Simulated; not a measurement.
# As4Cd2, a composed functional: a self-consistent calculation at fixed positions

Program: an electronic-structure code (development build), plane waves with its own PAW datasets. The cell is a known structure type with other elements put in, then strained and with its atoms displaced. It was generated, and needn't be a real material.

## Input

Lengths are in Å, energies in eV and positions fractional. Keys for the starting density, mixing and convergence are left out.

```yaml
crystal:
  lattice:
    - [-0.004823, 3.51278, -0.043017]
    - [4.704645, -1.762917, -0.004732]
    - [-0.666581, 1.844984, -7.27587]
  atoms:
    - { symbol: As, position: [0.545144, 0.759357, 0.603104] }
    - { symbol: As, position: [0.392929, 0.194081, 0.379454] }
    - { symbol: As, position: [0.173483, 0.271659, 0.984376] }
    - { symbol: As, position: [0.840509, 0.696974, 0.025191] }
    - { symbol: Cd, position: [0.830401, 0.386243, 0.752255] }
    - { symbol: Cd, position: [0.169622, 0.646113, 0.255528] }
kpoints:
  mp_grid: { grid: [4, 2, 2], shift: [0, 0, 0] }
magnetization:
  spin_polarized: false
scf:
  occupations: { method: fermi_dirac }
hamiltonian:
  pseudopotentials: { kind: paw }
  xc: { exchange: pbe, correlation: pbe, exx: { coeff: 0.257 } }
basis:
  ecutwfc: 420
```

## Result

The hybrid ran on the mesh above. Its free energy and density were then corrected to a 6×4×3 mesh, by adding the change that a PBE run showed between the two meshes.

- Free energy: -35939.1309 eV per cell, -5989.8551 eV per atom (its zero depends on the PAW datasets)
- Valence electrons: 100
- k-points at the start of the run: 12
- Spin: not polarised

Electrons near each atom are the smooth valence density's integral over a sphere (radii in Å: As 1.40, Cd 1.40). The spheres may overlap, only waves up to 11 Å⁻¹ are summed, and the values aren't ionic charges.

| Atom | Electrons |
|---|---|
| As 1 | 13.78 |
| As 2 | 13.75 |
| As 3 | 14.18 |
| As 4 | 14.35 |
| Cd 5 | 19.08 |
| Cd 6 | 19.06 |

Long-wave Fourier components of the smooth valence density, as its integral over the cell times exp(-iG·r), in electrons:

| h k l | d, Å | Re | Im |
|---|---|---|---|
| 0 0 1 | 7.256 | 5.92 | -1.96 |
| 0 1 0 | 4.685 | -23.4 | 2.52 |
| 0 1 -1 | 4.099 | -19.9 | 1.72 |
| 0 1 1 | 3.791 | 2.30 | -6.59 |
| 0 0 2 | 3.628 | -4.77 | 0.56 |
| 1 -1 1 | 3.245 | 3.05 | -3.52 |
| 1 0 0 | 3.212 | 5.90 | -4.02 |
| 1 0 1 | 3.202 | -4.29 | 1.63 |
| 1 -1 0 | 3.172 | -6.34 | -4.62 |
| 0 1 -2 | 2.995 | -9.22 | -3.18 |
| 1 -1 2 | 2.789 | 53.0 | 2.26 |
| 0 1 2 | 2.757 | 35.4 | 2.24 |
| 1 0 -1 | 2.728 | 47.0 | 2.98 |
| 1 0 2 | 2.710 | 6.81 | 0.92 |

This state isn't known to be the ground state.
